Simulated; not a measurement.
# Bi4Au8, r2SCAN: a self-consistent calculation at fixed positions

Program: an electronic-structure code (development build), plane waves with its own PAW datasets. The cell is disordered. It was generated, and needn't be a real material.

## Input

Lengths are in Å, energies in eV and positions fractional. Keys for the starting density, mixing and convergence are left out.

```yaml
crystal:
  lattice:
    - [5.706815, 0.443877, -0.001168]
    - [-0.370098, 6.266782, -0.177596]
    - [0.074613, -0.333475, 7.139707]
  atoms:
    - { symbol: Bi, position: [0.031392, 0.836777, 0.412496] }
    - { symbol: Bi, position: [0.407322, 0.330831, 0.764005] }
    - { symbol: Bi, position: [0.351372, 0.991259, 0.124435] }
    - { symbol: Bi, position: [0.343111, 0.832052, 0.732347] }
    - { symbol: Au, position: [0.931296, 0.236178, 0.696099] }
    - { symbol: Au, position: [0.023936, 0.273624, 0.319722] }
    - { symbol: Au, position: [0.593921, 0.05336, 0.466194] }
    - { symbol: Au, position: [0.807499, 0.664568, 0.724145] }
    - { symbol: Au, position: [0.678992, 0.63032, 0.120836] }
    - { symbol: Au, position: [0.152299, 0.583504, 0.044568] }
    - { symbol: Au, position: [0.882715, 0.990549, 0.998003] }
    - { symbol: Au, position: [0.402477, 0.524973, 0.417371] }
kpoints:
  mp_grid: { grid: [3, 3, 3], shift: [0.0, 0.0, 0.5] }
magnetization:
  spin_polarized: false
scf:
  occupations: { method: fermi_dirac, width: 0.0735 }
  lower_state_search: "off"
hamiltonian:
  pseudopotentials: { kind: paw }
  xc: r2scan
basis:
  ecutwfc: 500
```

## Result

- Free energy: -154948.0927 eV per cell, -12912.3411 eV per atom (its zero depends on the PAW datasets)
- Energy extrapolated to zero smearing: -154948.0550 eV per cell
- Valence electrons: 212
- k-points at the start of the run: 14
- Spin: not polarised

Electrons near each atom are the smooth valence density's integral over a sphere (radii in Å: Bi 1.40, Au 1.40). The spheres may overlap, only waves up to 11 Å⁻¹ are summed, and the values aren't ionic charges.

| Atom | Electrons |
|---|---|
| Bi 1 | 12.94 |
| Bi 2 | 12.88 |
| Bi 3 | 12.95 |
| Bi 4 | 12.98 |
| Au 5 | 17.92 |
| Au 6 | 17.85 |
| Au 7 | 17.95 |
| Au 8 | 17.89 |
| Au 9 | 17.86 |
| Au 10 | 17.89 |
| Au 11 | 17.90 |
| Au 12 | 17.90 |

Long-wave Fourier components of the smooth valence density, as its integral over the cell times exp(-iG·r), in electrons:

| h k l | d, Å | Re | Im |
|---|---|---|---|
| 0 0 1 | 7.127 | -3.51 | -1.02 |
| 0 1 0 | 6.261 | -0.49 | 11.2 |
| 1 0 0 | 5.723 | 12.3 | 2.97 |
| 0 1 -1 | 4.891 | -5.57 | 19.1 |
| 0 1 1 | 4.537 | 0.63 | 19.4 |
| 1 0 1 | 4.480 | 1.34 | -0.07 |
| 1 0 -1 | 4.445 | 23.2 | 0.46 |
| 1 1 0 | 4.265 | 1.76 | 0.30 |
| 1 -1 0 | 4.184 | 8.44 | 19.9 |
| 1 1 -1 | 3.736 | -4.85 | -2.49 |
| 1 -1 1 | 3.701 | 16.3 | -8.86 |
| 1 1 1 | 3.589 | -6.79 | -2.05 |
| 0 0 2 | 3.564 | -1.08 | -6.90 |
| 1 -1 -1 | 3.523 | -1.30 | -4.84 |

This state isn't known to be the ground state.
